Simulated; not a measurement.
# Yb2MnH6, PBE: a self-consistent calculation at fixed positions

Program: an electronic-structure code (development build), plane waves with its own PAW datasets. The cell is a known structure type with other elements put in, at an estimated volume. It was generated, and needn't be a real material.

## Input

Lengths are in Å, energies in eV and positions fractional. Keys for the starting density, mixing and convergence are left out.

```yaml
crystal:
  lattice:
    - [5.15783298, 0.0, 0.0]
    - [-2.57891649, 4.46681724, 0.0]
    - [0.0, 0.0, 3.84093934]
  atoms:
    - { symbol: Yb, position: [0.3333, 0.6667, 0.2641] }
    - { symbol: Yb, position: [0.6667, 0.3333, 0.7359] }
    - { symbol: Mn, position: [0.0, 0.0, 0.0] }
    - { symbol: H, position: [0.8221, 0.1779, 0.243] }
    - { symbol: H, position: [0.8221, 0.6442, 0.243] }
    - { symbol: H, position: [0.3558, 0.1779, 0.243] }
    - { symbol: H, position: [0.1779, 0.8221, 0.757] }
    - { symbol: H, position: [0.6442, 0.8221, 0.757] }
    - { symbol: H, position: [0.1779, 0.3558, 0.757] }
kpoints:
  mp_grid: { grid: [4, 4, 5], shift: [0.0, 0.0, 0.0] }
magnetization:
  spin_polarized: true
scf:
  occupations: { method: fermi_dirac }
hamiltonian:
  pseudopotentials: { kind: paw }
  xc: pbe
basis:
  ecutwfc: 420
```

## Result

- Free energy: -31587.0576 eV per cell, -3509.6731 eV per atom (its zero depends on the PAW datasets)
- Energy extrapolated to zero smearing: -31586.9552 eV per cell
- Valence electrons: 69
- k-points at the start of the run: 27
- Spin: collinear
- Total spin moment of the cell: about 1.0 μB

Electrons near each atom are the smooth valence density's integral over a sphere (radii in Å: Yb 1.40, Mn 1.40, H 0.66). The spheres may overlap, only waves up to 11 Å⁻¹ are summed, and the values aren't ionic charges. The spin moments are the program's own, from other spheres that don't overlap.

| Atom | Electrons | Spin moment, μB |
|---|---|---|
| Yb 1 | 22.05 | 0.01 |
| Yb 2 | 22.05 | 0.01 |
| Mn 3 | 14.58 | 0.91 |
| H 4 | 0.66 | -0.01 |
| H 5 | 0.66 | -0.01 |
| H 6 | 0.66 | -0.01 |
| H 7 | 0.66 | -0.01 |
| H 8 | 0.66 | -0.01 |
| H 9 | 0.66 | -0.01 |

Long-wave Fourier components of the smooth valence density, as its integral over the cell times exp(-iG·r), in electrons:

| h k l | d, Å | Re | Im |
|---|---|---|---|
| 0 1 0 | 4.467 | -6.67 | 0.00 |
| 1 0 0 | 4.467 | -6.67 | 0.00 |
| 1 -1 0 | 4.467 | -6.69 | 0.00 |
| 0 0 1 | 3.841 | 8.86 | 0.00 |
| 0 1 1 | 2.912 | 38.1 | 0.00 |
| 0 1 -1 | 2.912 | -14.9 | 0.00 |
| 1 0 1 | 2.912 | -14.9 | 0.00 |
| 1 0 -1 | 2.912 | 38.1 | 0.00 |
| 1 -1 1 | 2.912 | 38.1 | 0.00 |
| 1 -1 -1 | 2.912 | -14.8 | 0.00 |
| 1 1 0 | 2.579 | 38.0 | 0.00 |
| 2 -1 0 | 2.579 | 38.0 | 0.00 |
| 1 -2 0 | 2.579 | 38.0 | 0.00 |
| 0 2 0 | 2.233 | -6.69 | 0.00 |

This state isn't known to be the ground state.
